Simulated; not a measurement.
# Mn2Nd2Si4, r2SCAN: a self-consistent calculation at fixed positions

Program: an electronic-structure code (development build), plane waves with its own PAW datasets. The cell is a known structure type with other elements put in, at an estimated volume. It was generated, and needn't be a real material.

## Input

Lengths are in Å, energies in eV and positions fractional. Keys for the starting density, mixing and convergence are left out.

```yaml
crystal:
  lattice:
    - [4.0323303, 0.0, 0.0]
    - [2.01616515, -8.2026782, 0.0]
    - [0.0, 0.0, -3.98581893]
  atoms:
    - { symbol: Mn, position: [0.66, 0.68, 0.25] }
    - { symbol: Mn, position: [0.34, 0.32, 0.75] }
    - { symbol: Nd, position: [0.102, 0.796, 0.75] }
    - { symbol: Nd, position: [0.898, 0.204, 0.25] }
    - { symbol: Si, position: [0.473, 0.054, 0.75] }
    - { symbol: Si, position: [0.527, 0.946, 0.25] }
    - { symbol: Si, position: [0.252, 0.496, 0.25] }
    - { symbol: Si, position: [0.748, 0.504, 0.75] }
kpoints:
  mp_grid: { grid: [5, 3, 5], shift: [0.5, 0.0, 0.0] }
magnetization:
  spin_polarized: true
scf:
  occupations: { method: fermi_dirac, width: 0.1439 }
hamiltonian:
  pseudopotentials: { kind: paw }
  xc: r2scan
basis:
  ecutwfc: 500
```

## Result

- Free energy: -25057.3079 eV per cell, -3132.1635 eV per atom (its zero depends on the PAW datasets)
- Energy extrapolated to zero smearing: -25057.1100 eV per cell
- Valence electrons: 74
- k-points at the start of the run: 38 (the crystal's symmetry wasn't imposed)
- Spin: collinear
- Total spin moment of the cell: about 0.0 μB

Electrons near each atom are the smooth valence density's integral over a sphere (radii in Å: Mn 1.40, Nd 1.40, Si 1.40). The spheres may overlap, only waves up to 11 Å⁻¹ are summed, and the values aren't ionic charges. The spin moments are the program's own, from other spheres that don't overlap.

| Atom | Electrons | Spin moment, μB |
|---|---|---|
| Mn 1 | 14.89 | -2.82 |
| Mn 2 | 14.89 | 2.82 |
| Nd 3 | 11.70 | 3.12 |
| Nd 4 | 11.70 | -3.12 |
| Si 5 | 4.12 | -0.02 |
| Si 6 | 4.12 | 0.02 |
| Si 7 | 3.56 | 0.00 |
| Si 8 | 3.56 | 0.00 |

Long-wave Fourier components of the smooth valence density, as its integral over the cell times exp(-iG·r), in electrons:

| h k l | d, Å | Re | Im |
|---|---|---|---|
| 0 1 0 | 8.203 | -5.32 | 0.00 |
| 0 2 0 | 4.101 | -23.4 | 0.00 |
| 0 0 1 | 3.986 | 0.03 | 0.00 |
| 1 0 0 | 3.916 | -2.83 | 0.00 |
| 1 1 0 | 3.916 | -2.83 | 0.00 |
| 0 1 1 | 3.585 | 6.55 | 0.00 |
| 0 1 -1 | 3.585 | -6.54 | 0.00 |
| 1 2 0 | 3.245 | 14.4 | 0.00 |
| 1 -1 0 | 3.245 | 14.4 | 0.00 |
| 0 2 1 | 2.858 | -20.9 | 0.00 |
| 0 2 -1 | 2.858 | 20.9 | 0.00 |
| 1 0 1 | 2.793 | 22.4 | 0.00 |
| 1 0 -1 | 2.793 | -22.4 | 0.00 |
| 1 1 1 | 2.793 | -22.4 | 0.00 |

This state isn't known to be the ground state. An open f shell has many self-consistent states, and a run often ends in a higher one.
